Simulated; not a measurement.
# GdPbAu, r2SCAN: a self-consistent calculation at fixed positions

Program: an electronic-structure code (development build), plane waves with its own PAW datasets. The cell is disordered. It was generated, and needn't be a real material.

## Input

Lengths are in Å, energies in eV and positions fractional. Keys for the starting density, mixing and convergence are left out.

```yaml
crystal:
  lattice:
    - [4.298609, -0.872196, -0.128934]
    - [-0.48678, 5.044244, -0.498555]
    - [-0.132824, -1.215988, 3.926899]
  atoms:
    - { symbol: Gd, position: [0.257891, 0.650323, 0.525622] }
    - { symbol: Pb, position: [0.922092, 0.15022, 0.788661] }
    - { symbol: Au, position: [0.773041, 0.695713, 0.047078] }
kpoints:
  mp_grid: { grid: [4, 4, 5], shift: [0.5, 0.0, 0.0] }
magnetization:
  spin_polarized: false
scf:
  occupations: { method: fermi_dirac }
  lower_state_search: standard
hamiltonian:
  pseudopotentials: { kind: paw }
  xc: r2scan
basis:
  ecutwfc: 500
```

## Result

- Free energy: -34423.7268 eV per cell, -11474.5756 eV per atom (its zero depends on the PAW datasets)
- Energy extrapolated to zero smearing: -34423.6653 eV per cell
- Valence electrons: 51
- k-points at the start of the run: 40
- Spin: not polarised

Electrons near each atom are the smooth valence density's integral over a sphere (radii in Å: Gd 1.40, Pb 1.40, Au 1.40). The spheres may overlap, only waves up to 11 Å⁻¹ are summed, and the values aren't ionic charges.

| Atom | Electrons |
|---|---|
| Gd 1 | 15.90 |
| Pb 2 | 12.21 |
| Au 3 | 17.97 |

Long-wave Fourier components of the smooth valence density, as its integral over the cell times exp(-iG·r), in electrons:

| h k l | d, Å | Re | Im |
|---|---|---|---|
| 0 1 0 | 4.469 | -7.04 | 17.0 |
| 1 0 0 | 4.169 | 10.2 | 6.06 |
| 0 0 1 | 3.769 | 3.26 | 6.91 |
| 0 1 -1 | 3.703 | -5.36 | -4.58 |
| 1 -1 0 | 3.673 | 3.81 | 10.2 |
| 1 0 -1 | 2.989 | 2.03 | 16.4 |
| 1 -1 1 | 2.975 | 8.36 | -13.2 |
| 1 1 0 | 2.662 | 3.50 | 0.35 |
| 1 0 1 | 2.636 | 4.81 | 24.7 |
| 1 1 -1 | 2.600 | -17.2 | -17.2 |
| 0 1 1 | 2.439 | 8.81 | 3.71 |
| 0 2 -1 | 2.386 | -9.29 | 1.28 |
| 1 -1 -1 | 2.383 | 21.9 | -5.35 |
| 1 -2 1 | 2.343 | -21.0 | -7.67 |

This state isn't known to be the ground state.
